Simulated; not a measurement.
# Yb2Au2As2, PBE +U: a self-consistent calculation at fixed positions

Program: an electronic-structure code (development build), plane waves with its own PAW datasets. The cell is a known structure type with other elements put in, at an estimated volume. It was generated, and needn't be a real material.

## Input

Lengths are in Å, energies in eV and positions fractional. Keys for the starting density, mixing and convergence are left out.

```yaml
crystal:
  lattice:
    - [4.25957875, 0.0, 0.0]
    - [-2.12978987, 3.6889082, 0.0]
    - [0.0, 0.0, 7.64944673]
  atoms:
    - { symbol: Yb, position: [0.0, 0.0, 0.25] }
    - { symbol: Yb, position: [0.0, 0.0, 0.75] }
    - { symbol: Au, position: [0.3333, 0.6667, 0.044] }
    - { symbol: Au, position: [0.6666, 0.3333, 0.544] }
    - { symbol: As, position: [0.3333, 0.6667, 0.48] }
    - { symbol: As, position: [0.6666, 0.3333, 0.98] }
kpoints:
  mp_grid: { grid: [5, 5, 3], shift: [0.0, 0.0, 0.5] }
magnetization:
  spin_polarized: true
scf:
  occupations: { method: fermi_dirac }
hamiltonian:
  pseudopotentials: { kind: paw }
  xc: pbe
  hubbard:
    projectors: all-electron-ortho-atomic
    sites: [{ species: Yb, l: f, u_eff: 5.98 }]
basis:
  ecutwfc: 420
```

## Result

- Free energy: -63604.5994 eV per cell, -10600.7666 eV per atom (its zero depends on the PAW datasets)
- Energy extrapolated to zero smearing: -63604.5867 eV per cell
- Valence electrons: 116
- k-points at the start of the run: 24
- Spin: collinear, with every site's spin moment under 0.01 μB

Electrons near each atom are the smooth valence density's integral over a sphere (radii in Å: Yb 1.40, Au 1.40, As 1.40). The spheres may overlap, only waves up to 11 Å⁻¹ are summed, and the values aren't ionic charges.

| Atom | Electrons |
|---|---|
| Yb 1 | 22.21 |
| Yb 2 | 22.21 |
| Au 3 | 18.12 |
| Au 4 | 18.12 |
| As 5 | 14.35 |
| As 6 | 14.35 |

Long-wave Fourier components of the smooth valence density, as the integral over the cell of the density times exp(-iG·r), in electrons:

| h k l | d, Å | Re | Im |
|---|---|---|---|
| 0 0 2 | 3.825 | 8.68 | -8.95 |
| 0 1 0 | 3.689 | 11.7 | 0.00 |
| 1 0 0 | 3.689 | 11.7 | -0.01 |
| 1 -1 0 | 3.689 | 11.7 | -0.01 |
| 0 1 1 | 3.323 | 8.40 | 2.74 |
| 0 1 -1 | 3.323 | -8.40 | 2.74 |
| 1 0 1 | 3.323 | -8.40 | -2.74 |
| 1 0 -1 | 3.323 | 8.40 | -2.74 |
| 1 -1 1 | 3.323 | 8.40 | 2.74 |
| 1 -1 -1 | 3.323 | -8.40 | 2.74 |
| 0 1 2 | 2.655 | -48.3 | 3.11 |
| 0 1 -2 | 2.655 | -48.3 | -3.11 |
| 1 0 2 | 2.655 | -48.4 | 3.11 |
| 1 0 -2 | 2.655 | -48.4 | -3.12 |

This state isn't known to be the ground state.
